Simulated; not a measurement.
# Cs2Sb2O4Cl2, r2SCAN: a self-consistent calculation at fixed positions

Program: an electronic-structure code (development build), plane waves with its own PAW datasets. The cell is a known structure type with other elements put in, then strained and with its atoms displaced. It was generated, and needn't be a real material.

## Input

Lengths are in Å, energies in eV and positions fractional. Keys for the starting density, mixing and convergence are left out.

```yaml
crystal:
  lattice:
    - [5.853426, 0.11076, -0.096001]
    - [2.805684, -6.340973, -0.169808]
    - [0.093345, -0.108388, -5.908515]
  atoms:
    - { symbol: Cs, position: [0.394389, 0.225943, 0.739172] }
    - { symbol: Cs, position: [0.654009, 0.742522, 0.27715] }
    - { symbol: Sb, position: [0.064996, 0.8534, 0.749849] }
    - { symbol: Sb, position: [0.923726, 0.164234, 0.250318] }
    - { symbol: O, position: [0.185862, 0.028548, 0.002138] }
    - { symbol: O, position: [0.757776, 0.011925, 0.467892] }
    - { symbol: O, position: [0.785636, 0.024469, 0.007143] }
    - { symbol: O, position: [0.2275, 0.997491, 0.49919] }
    - { symbol: Cl, position: [0.731243, 0.515951, 0.746839] }
    - { symbol: Cl, position: [0.272976, 0.493678, 0.249897] }
kpoints:
  mp_grid: { grid: [4, 3, 3], shift: [0.5, 0.0, 0.0] }
magnetization:
  spin_polarized: false
scf:
  occupations: { method: fermi_dirac }
  lower_state_search: "off"
hamiltonian:
  pseudopotentials: { kind: paw }
  xc: r2scan
basis:
  ecutwfc: 500
```

## Result

- Free energy: -28811.8079 eV per cell, -2881.1808 eV per atom (its zero depends on the PAW datasets)
- Energy extrapolated to zero smearing: -28811.6730 eV per cell
- Valence electrons: 86
- k-points at the start of the run: 18
- Spin: not polarised

Electrons near each atom are the smooth valence density's integral over a sphere (radii in Å: Cs 1.40, Sb 1.40, O 0.95, Cl 1.28). The spheres may overlap, only waves up to 11 Å⁻¹ are summed, and the values aren't ionic charges.

| Atom | Electrons |
|---|---|
| Cs 1 | 6.76 |
| Cs 2 | 6.76 |
| Sb 3 | 12.79 |
| Sb 4 | 13.02 |
| O 5 | 5.60 |
| O 6 | 5.61 |
| O 7 | 5.60 |
| O 8 | 5.59 |
| Cl 9 | 6.17 |
| Cl 10 | 6.15 |

Long-wave Fourier components of the smooth valence density, as its integral over the cell times exp(-iG·r), in electrons:

| h k l | d, Å | Re | Im |
|---|---|---|---|
| 0 1 0 | 6.389 | 25.3 | -2.60 |
| 0 0 1 | 5.903 | -1.61 | -1.43 |
| 1 0 0 | 5.397 | 16.3 | 2.41 |
| 1 1 0 | 5.241 | 16.8 | -0.19 |
| 0 1 1 | 4.421 | -8.76 | -1.33 |
| 0 1 -1 | 4.255 | 8.79 | -2.54 |
| 1 0 1 | 4.012 | 10.3 | -0.94 |
| 1 1 1 | 4.011 | -3.58 | 0.07 |
| 1 0 -1 | 3.955 | -4.47 | 0.52 |
| 1 1 -1 | 3.834 | 8.17 | 0.38 |
| 1 -1 0 | 3.508 | 13.3 | -0.29 |
| 1 2 0 | 3.381 | 10.1 | -0.53 |
| 0 2 0 | 3.195 | 12.2 | -4.63 |
| 1 -1 -1 | 3.031 | -27.8 | 0.14 |

This state isn't known to be the ground state.
